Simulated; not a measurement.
# W2Cu2O8, r2SCAN +U: a self-consistent calculation at fixed positions

Program: an electronic-structure code (development build), plane waves with its own PAW datasets. The cell matches entry 4000807 of the Crystallography Open Database, at 1.008 times its volume per atom.

## Input

Lengths are in Å, energies in eV and positions fractional. Keys for the starting density, mixing and convergence are left out.

```yaml
crystal:
  lattice:
    - [4.55403, 0.0, 0.0]
    - [0.01529, 5.475444, 0.0]
    - [0.278726, -0.044347, 4.985209]
  atoms:
    - { symbol: W, position: [0.0, 0.1867, 0.25] }
    - { symbol: W, position: [0.0, 0.8133, 0.75] }
    - { symbol: Cu, position: [0.5, 0.6701, 0.25] }
    - { symbol: Cu, position: [0.5, 0.3299, 0.75] }
    - { symbol: O, position: [0.253, 0.397, 0.3852] }
    - { symbol: O, position: [0.747, 0.397, 0.1148] }
    - { symbol: O, position: [0.747, 0.603, 0.6148] }
    - { symbol: O, position: [0.253, 0.603, 0.8852] }
    - { symbol: O, position: [0.226, 0.897, 0.4263] }
    - { symbol: O, position: [0.774, 0.897, 0.0737] }
    - { symbol: O, position: [0.774, 0.103, 0.5737] }
    - { symbol: O, position: [0.226, 0.103, 0.9263] }
kpoints:
  mp_grid: { grid: [4, 4, 4], shift: [0.5, 0.0, 0.0] }
magnetization:
  spin_polarized: false
scf:
  occupations: { method: fermi_dirac, width: 0.0115 }
  lower_state_search: "off"
hamiltonian:
  pseudopotentials: { kind: paw }
  xc: r2scan
  hubbard:
    projectors: atomic
    sites:
      - { species: Cu, l: d, u_eff: 5.88 }
      - { species: W, l: d, u_eff: 2.78 }
basis:
  ecutwfc: 500
```

## Result

- Free energy: -38596.4232 eV per cell, -3216.3686 eV per atom (its zero depends on the PAW datasets)
- Energy extrapolated to zero smearing: -38596.4217 eV per cell
- Valence electrons: 114
- k-points at the start of the run: 32
- Spin: not polarised

Electrons near each atom are the smooth valence density's integral over a sphere (radii in Å: W 1.40, Cu 1.40, O 0.95). The spheres may overlap, only waves up to 11 Å⁻¹ are summed, and the values aren't ionic charges.

| Atom | Electrons |
|---|---|
| W 1 | 13.61 |
| W 2 | 13.61 |
| Cu 3 | 19.09 |
| Cu 4 | 19.09 |
| O 5 | 5.80 |
| O 6 | 5.80 |
| O 7 | 5.80 |
| O 8 | 5.80 |
| O 9 | 5.80 |
| O 10 | 5.81 |
| O 11 | 5.80 |
| O 12 | 5.81 |

Eigenvalues of the Hubbard occupation matrices (for one spin):

- W 1 5d: 0.53 0.54 0.55 0.64 0.65
- W 2 5d: 0.53 0.54 0.55 0.64 0.65
- Cu 3 3d: 0.81 0.98 0.99 1.00 1.00
- Cu 4 3d: 0.81 0.98 0.99 1.00 1.00

Long-wave Fourier components of the smooth valence density, as its integral over the cell times exp(-iG·r), in electrons:

| h k l | d, Å | Re | Im |
|---|---|---|---|
| 0 1 0 | 5.475 | -8.08 | 0.00 |
| 1 0 0 | 4.547 | -10.5 | 0.00 |
| 0 1 -1 | 3.703 | -8.96 | 0.00 |
| 0 1 1 | 3.670 | 9.00 | 0.00 |
| 1 1 0 | 3.504 | 23.7 | 0.00 |
| 1 -1 0 | 3.492 | 23.7 | 0.00 |
| 1 -1 1 | 2.928 | 38.4 | 0.00 |
| 1 1 1 | 2.918 | -38.3 | 0.00 |
| 1 1 -1 | 2.817 | 34.7 | 0.00 |
| 1 -1 -1 | 2.797 | -34.6 | 0.00 |
| 0 2 0 | 2.738 | -14.9 | 0.00 |
| 0 0 2 | 2.493 | -26.4 | 0.00 |
| 0 2 -1 | 2.409 | 13.6 | 0.00 |
| 0 2 1 | 2.391 | -13.5 | 0.00 |

This state isn't known to be the ground state.
